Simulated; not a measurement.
# GdO3Ni, r2SCANh: a self-consistent calculation at fixed positions

Program: an electronic-structure code (development build), plane waves with its own PAW datasets. The cell is a known structure type with other elements put in, then strained and with its atoms displaced. It was generated, and needn't be a real material.

## Input

Lengths are in Å, energies in eV and positions fractional. Keys for the starting density, mixing and convergence are left out.

```yaml
crystal:
  lattice:
    - [3.937263, -0.07053, 0.095594]
    - [-0.07053, 3.802659, 0.0381]
    - [0.095594, 0.0381, 3.844513]
  atoms:
    - { symbol: Gd, position: [0.997711, 0.002824, 0.005335], spin: 7.0 }
    - { symbol: O, position: [0.50305, 0.500031, 0.002988] }
    - { symbol: O, position: [0.999259, 0.494585, 0.500202] }
    - { symbol: O, position: [0.51149, 0.004357, 0.48014] }
    - { symbol: Ni, position: [0.495846, 0.498864, 0.495393], spin: 2.0 }
kpoints:
  mp_grid: { grid: [3, 3, 3], shift: [0, 0, 0] }
magnetization:
  spin_polarized: true
scf:
  occupations: { method: fermi_dirac }
hamiltonian:
  pseudopotentials: { kind: paw }
  xc: r2scanh
basis:
  ecutwfc: 500
```

## Result

The hybrid ran on the mesh above. Its free energy and density were then corrected to a 5×5×5 mesh, by adding the change that an r2SCAN run showed between the two meshes.

- Free energy: -16898.3476 eV per cell, -3379.6695 eV per atom (its zero depends on the PAW datasets)
- Valence electrons: 54
- k-points at the start of the run: 14
- Spin: collinear
- Total spin moment of the cell: about 8.1 μB

Electrons near each atom are the smooth valence density's integral over a sphere (radii in Å: Gd 1.40, O 0.95, Ni 1.38). The spheres may overlap, only waves up to 11 Å⁻¹ are summed, and the values aren't ionic charges. The spin moments are the program's own, from other spheres that don't overlap.

| Atom | Electrons | Spin moment, μB |
|---|---|---|
| Gd 1 | 15.35 | 6.96 |
| O 2 | 5.71 | -0.10 |
| O 3 | 5.70 | -0.09 |
| O 4 | 5.72 | -0.10 |
| Ni 5 | 18.53 | 1.18 |

Long-wave Fourier components of the smooth valence density, as the integral over the cell of the density times exp(-iG·r), in electrons:

| h k l | d, Å | Re | Im |
|---|---|---|---|
| 1 0 0 | 3.932 | -7.53 | 0.29 |
| 0 0 1 | 3.840 | -7.52 | -1.57 |
| 0 1 0 | 3.800 | -7.56 | -0.64 |
| 1 0 1 | 2.818 | 18.4 | 0.91 |
| 1 -1 0 | 2.785 | 18.2 | 0.81 |
| 0 1 1 | 2.730 | 18.0 | -0.23 |
| 1 1 0 | 2.683 | 17.8 | 0.57 |
| 1 0 -1 | 2.682 | 17.7 | -0.42 |
| 0 1 -1 | 2.673 | 17.8 | 0.58 |
| 1 -1 1 | 2.276 | 7.03 | -0.53 |
| 1 1 1 | 2.252 | 6.90 | -0.91 |
| 1 -1 -1 | 2.234 | 6.69 | -0.09 |
| 1 1 -1 | 2.151 | 6.10 | -0.45 |
| 2 0 0 | 1.966 | 25.4 | 0.21 |

This state isn't known to be the ground state. The atoms' spin moments are those before the correction to the finer mesh.
